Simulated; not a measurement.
# Se6Ge6B2, r2SCAN: a self-consistent calculation at fixed positions

Program: an electronic-structure code (development build), plane waves with its own PAW datasets. The cell is a known structure type with other elements put in, at an estimated volume. It was generated, and needn't be a real material.

## Input

Lengths are in Å, energies in eV and positions fractional. Keys for the starting density, mixing and convergence are left out.

```yaml
crystal:
  lattice:
    - [5.26108, 0.0, 0.0]
    - [0.0, 9.373111, 0.0]
    - [-0.914311, 0.0, 6.400234]
  atoms:
    - { symbol: Se, position: [0.6772, 0.25, 0.4384] }
    - { symbol: Se, position: [0.3228, 0.75, 0.5616] }
    - { symbol: Ge, position: [0.7298, 0.5553, 0.329] }
    - { symbol: Ge, position: [0.2702, 0.0553, 0.671] }
    - { symbol: Ge, position: [0.2702, 0.4447, 0.671] }
    - { symbol: Ge, position: [0.7298, 0.9447, 0.329] }
    - { symbol: B, position: [0.396, 0.25, 0.254] }
    - { symbol: B, position: [0.604, 0.75, 0.746] }
    - { symbol: Se, position: [0.2461, 0.0858, 0.1722] }
    - { symbol: Se, position: [0.7539, 0.5858, 0.8278] }
    - { symbol: Se, position: [0.7539, 0.9142, 0.8278] }
    - { symbol: Se, position: [0.2461, 0.4142, 0.1722] }
    - { symbol: Ge, position: [0.8232, 0.25, 0.9746] }
    - { symbol: Ge, position: [0.1768, 0.75, 0.0254] }
kpoints:
  mp_grid: { grid: [4, 2, 3], shift: [0.5, 0.5, 0.5] }
magnetization:
  spin_polarized: false
scf:
  occupations: { method: fermi_dirac, width: 0.0249 }
  lower_state_search: "off"
hamiltonian:
  pseudopotentials: { kind: paw }
  xc: r2scan
basis:
  ecutwfc: 500
```

## Result

- Free energy: -58990.2299 eV per cell, -4213.5879 eV per atom (its zero depends on the PAW datasets)
- Energy extrapolated to zero smearing: -58990.2187 eV per cell
- Valence electrons: 186
- k-points at the start of the run: 6
- Spin: not polarised

Electrons near each atom are the smooth valence density's integral over a sphere (radii in Å: Se 1.40, Ge 1.40, B 1.15). The spheres may overlap, only waves up to 11 Å⁻¹ are summed, and the values aren't ionic charges.

| Atom | Electrons |
|---|---|
| Se 1 | 15.29 |
| Se 2 | 15.29 |
| Ge 3 | 12.38 |
| Ge 4 | 12.38 |
| Ge 5 | 12.38 |
| Ge 6 | 12.38 |
| B 7 | 3.93 |
| B 8 | 3.93 |
| Se 9 | 15.29 |
| Se 10 | 15.29 |
| Se 11 | 15.29 |
| Se 12 | 15.29 |
| Ge 13 | 12.41 |
| Ge 14 | 12.41 |

Long-wave Fourier components of the smooth valence density, as its integral over the cell times exp(-iG·r), in electrons:

| h k l | d, Å | Re | Im |
|---|---|---|---|
| 0 0 1 | 6.400 | 1.11 | 0.00 |
| 0 1 1 | 5.286 | -22.0 | 0.00 |
| 0 1 -1 | 5.286 | 22.0 | 0.00 |
| 1 0 0 | 5.208 | -9.89 | 0.00 |
| 0 2 0 | 4.687 | 6.64 | 0.00 |
| 1 1 0 | 4.553 | -0.92 | 0.00 |
| 1 -1 0 | 4.553 | 0.92 | 0.00 |
| 1 0 -1 | 4.352 | 27.5 | 0.00 |
| 1 1 -1 | 3.947 | -13.3 | 0.00 |
| 1 -1 -1 | 3.947 | 13.3 | 0.00 |
| 1 0 1 | 3.786 | 19.6 | 0.00 |
| 0 2 1 | 3.781 | -2.96 | 0.00 |
| 0 2 -1 | 3.781 | -2.96 | 0.00 |
| 1 1 1 | 3.510 | -0.31 | 0.00 |

This state isn't known to be the ground state.
